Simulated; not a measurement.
# P2Ni3K3, PBE: a self-consistent calculation at fixed positions

Program: an electronic-structure code (development build), plane waves with its own PAW datasets. The cell is disordered. It was generated, and needn't be a real material.

## Input

Lengths are in Å, energies in eV and positions fractional. Keys for the starting density, mixing and convergence are left out.

```yaml
crystal:
  lattice:
    - [6.072828, -0.228743, -0.029634]
    - [-0.992198, 5.138349, -0.255608]
    - [0.105129, 0.689856, 6.364179]
  atoms:
    - { symbol: P, position: [0.708818, 0.370589, 0.155501] }
    - { symbol: P, position: [0.371021, 0.49921, 0.979171] }
    - { symbol: Ni, position: [0.025321, 0.503925, 0.783617] }
    - { symbol: Ni, position: [0.974498, 0.17149, 0.499071] }
    - { symbol: Ni, position: [0.255584, 0.997157, 0.735487] }
    - { symbol: K, position: [0.782849, 0.927268, 0.923833] }
    - { symbol: K, position: [0.280483, 0.955981, 0.210475] }
    - { symbol: K, position: [0.510578, 0.522332, 0.536518] }
kpoints:
  mp_grid: { grid: [3, 4, 3], shift: [0.0, 0.5, 0.5] }
magnetization:
  spin_polarized: false
scf:
  occupations: { method: fermi_dirac }
  lower_state_search: "off"
hamiltonian:
  pseudopotentials: { kind: paw }
  xc: pbe
basis:
  ecutwfc: 420
```

## Result

- Free energy: -23638.7836 eV per cell, -2954.8480 eV per atom (its zero depends on the PAW datasets)
- Energy extrapolated to zero smearing: -23638.5843 eV per cell
- Valence electrons: 91
- k-points at the start of the run: 18
- Spin: not polarised

Electrons near each atom are the smooth valence density's integral over a sphere (radii in Å: P 1.39, Ni 1.38, K 1.40). The spheres may overlap, only waves up to 11 Å⁻¹ are summed, and the values aren't ionic charges.

| Atom | Electrons |
|---|---|
| P 1 | 4.19 |
| P 2 | 4.26 |
| Ni 3 | 17.21 |
| Ni 4 | 17.14 |
| Ni 5 | 17.17 |
| K 6 | 7.98 |
| K 7 | 7.92 |
| K 8 | 7.91 |

Long-wave Fourier components of the smooth valence density, as its integral over the cell times exp(-iG·r), in electrons:

| h k l | d, Å | Re | Im |
|---|---|---|---|
| 0 0 1 | 6.392 | -7.28 | 28.1 |
| 1 0 0 | 5.919 | 21.3 | -15.2 |
| 0 1 0 | 5.096 | 7.71 | -10.2 |
| 1 0 1 | 4.387 | 4.01 | 16.9 |
| 1 -1 0 | 4.384 | -3.04 | 0.61 |
| 1 0 -1 | 4.300 | -19.0 | -13.5 |
| 0 1 1 | 4.101 | -5.56 | 11.3 |
| 0 1 -1 | 3.878 | -1.03 | 17.2 |
| 1 -1 -1 | 3.675 | -13.4 | -1.01 |
| 1 -1 1 | 3.559 | -6.42 | -17.2 |
| 1 1 0 | 3.490 | 2.61 | -24.1 |
| 0 0 2 | 3.196 | -8.17 | 1.37 |
| 1 1 1 | 3.131 | -11.8 | 3.47 |
| 1 1 -1 | 2.999 | -18.2 | 31.6 |

This state isn't known to be the ground state.
